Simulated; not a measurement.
# YGa2, PBE with spin-orbit coupling: a self-consistent calculation at fixed positions

Program: an electronic-structure code (development build), plane waves with its own PAW datasets. The cell is a known structure type with other elements put in, at an estimated volume. It was generated, and needn't be a real material.

## Input

Lengths are in Å, energies in eV and positions fractional. Keys for the starting density, mixing and convergence are left out.

```yaml
crystal:
  lattice:
    - [4.146785, 0.0, 0.0]
    - [-2.073393, 3.591226, 0.0]
    - [0.0, 0.0, 4.062337]
  atoms:
    - { symbol: "Y", position: [0.0, 0.0, 0.0] }
    - { symbol: Ga, position: [0.3333, 0.6667, 0.5] }
    - { symbol: Ga, position: [0.6666, 0.3333, 0.5] }
kpoints:
  mp_grid: { grid: [5, 5, 5], shift: [0.0, 0.0, 0.0] }
magnetization:
  noncollinear: true
  spin_orbit: true
scf:
  occupations: { method: fermi_dirac, width: 0.0508 }
hamiltonian:
  pseudopotentials: { kind: paw_fr }
  xc: pbe
basis:
  ecutwfc: 420
```

## Result

- Free energy: -11417.5708 eV per cell, -3805.8569 eV per atom (its zero depends on the PAW datasets)
- Energy extrapolated to zero smearing: -11417.5651 eV per cell
- Valence electrons: 37
- k-points at the start of the run: 27
- Spin: spinor wavefunctions, with every site's spin moment under 0.01 μB

Electrons near each atom are the smooth valence density's integral over a sphere (radii in Å: Y 1.40, Ga 1.40). The spheres may overlap, only waves up to 11 Å⁻¹ are summed, and the values aren't ionic charges.

| Atom | Electrons |
|---|---|
| Y 1 | 9.02 |
| Ga 2 | 12.32 |
| Ga 3 | 12.32 |

Long-wave Fourier components of the smooth valence density, as its integral over the cell times exp(-iG·r), in electrons:

| h k l | d, Å | Re | Im |
|---|---|---|---|
| 0 0 1 | 4.062 | -13.9 | 0.00 |
| 0 1 0 | 3.591 | -3.71 | 0.00 |
| 1 0 0 | 3.591 | -3.71 | 0.00 |
| 1 -1 0 | 3.591 | -3.71 | 0.00 |
| 0 1 1 | 2.691 | 13.1 | 0.00 |
| 0 1 -1 | 2.691 | 13.1 | 0.00 |
| 1 0 1 | 2.691 | 13.1 | 0.00 |
| 1 0 -1 | 2.691 | 13.1 | 0.00 |
| 1 -1 1 | 2.691 | 13.1 | 0.00 |
| 1 -1 -1 | 2.691 | 13.1 | 0.00 |
| 1 1 0 | 2.073 | 17.2 | 0.00 |
| 1 -2 0 | 2.073 | 17.2 | 0.00 |
| 2 -1 0 | 2.073 | 17.2 | 0.01 |
| 0 0 2 | 2.031 | 16.9 | 0.00 |

This state isn't known to be the ground state.
